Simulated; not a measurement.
# TmSi3Au, PBEsol: a self-consistent calculation at fixed positions

Program: an electronic-structure code (development build), plane waves with its own PAW datasets. The cell is disordered. It was generated, and needn't be a real material.

## Input

Lengths are in Å, energies in eV and positions fractional. Keys for the starting density, mixing and convergence are left out.

```yaml
crystal:
  lattice:
    - [4.430261, -0.129912, -1.028452]
    - [0.375435, 5.221448, 0.05185]
    - [0.122045, 0.24922, 5.110919]
  atoms:
    - { symbol: Tm, position: [0.881114, 0.367931, 0.136146] }
    - { symbol: Si, position: [0.020781, 0.11497, 0.67505] }
    - { symbol: Si, position: [0.286422, 0.829863, 0.295782] }
    - { symbol: Au, position: [0.560174, 0.889906, 0.855688] }
    - { symbol: Si, position: [0.982564, 0.648293, 0.632498] }
kpoints:
  mp_grid: { grid: [4, 4, 4], shift: [0.5, 0.0, 0.5] }
magnetization:
  spin_polarized: false
scf:
  occupations: { method: fermi_dirac, width: 0.13 }
  lower_state_search: "off"
hamiltonian:
  pseudopotentials: { kind: paw }
  xc: pbesol
basis:
  ecutwfc: 420
```

## Result

- Free energy: -27666.3911 eV per cell, -5533.2782 eV per atom (its zero depends on the PAW datasets)
- Energy extrapolated to zero smearing: -27666.0947 eV per cell
- Valence electrons: 54
- k-points at the start of the run: 32
- Spin: not polarised

Electrons near each atom are the smooth valence density's integral over a sphere (radii in Å: Tm 1.40, Si 1.40, Au 1.40). The spheres may overlap, only waves up to 11 Å⁻¹ are summed, and the values aren't ionic charges.

| Atom | Electrons |
|---|---|
| Tm 1 | 20.83 |
| Si 2 | 3.18 |
| Si 3 | 2.91 |
| Au 4 | 17.82 |
| Si 5 | 3.16 |

Long-wave Fourier components of the smooth valence density, as its integral over the cell times exp(-iG·r), in electrons:

| h k l | d, Å | Re | Im |
|---|---|---|---|
| 0 1 0 | 5.218 | 0.69 | -1.69 |
| 0 0 1 | 4.999 | 18.9 | -0.57 |
| 1 0 0 | 4.448 | 3.81 | 16.1 |
| 0 1 1 | 3.742 | -16.6 | 13.0 |
| 1 0 -1 | 3.728 | -4.70 | 28.1 |
| 0 1 -1 | 3.490 | 13.4 | -20.0 |
| 1 1 0 | 3.477 | -11.4 | -22.1 |
| 1 -1 0 | 3.301 | -23.4 | 11.7 |
| 1 -1 -1 | 3.045 | -6.37 | -1.11 |
| 1 0 1 | 3.027 | 3.54 | -5.54 |
| 1 1 -1 | 3.022 | 2.69 | -3.13 |
| 1 1 1 | 2.712 | -15.3 | -20.2 |
| 0 2 0 | 2.609 | 0.25 | 23.6 |
| 1 -1 1 | 2.534 | -18.0 | 14.0 |

This state isn't known to be the ground state.
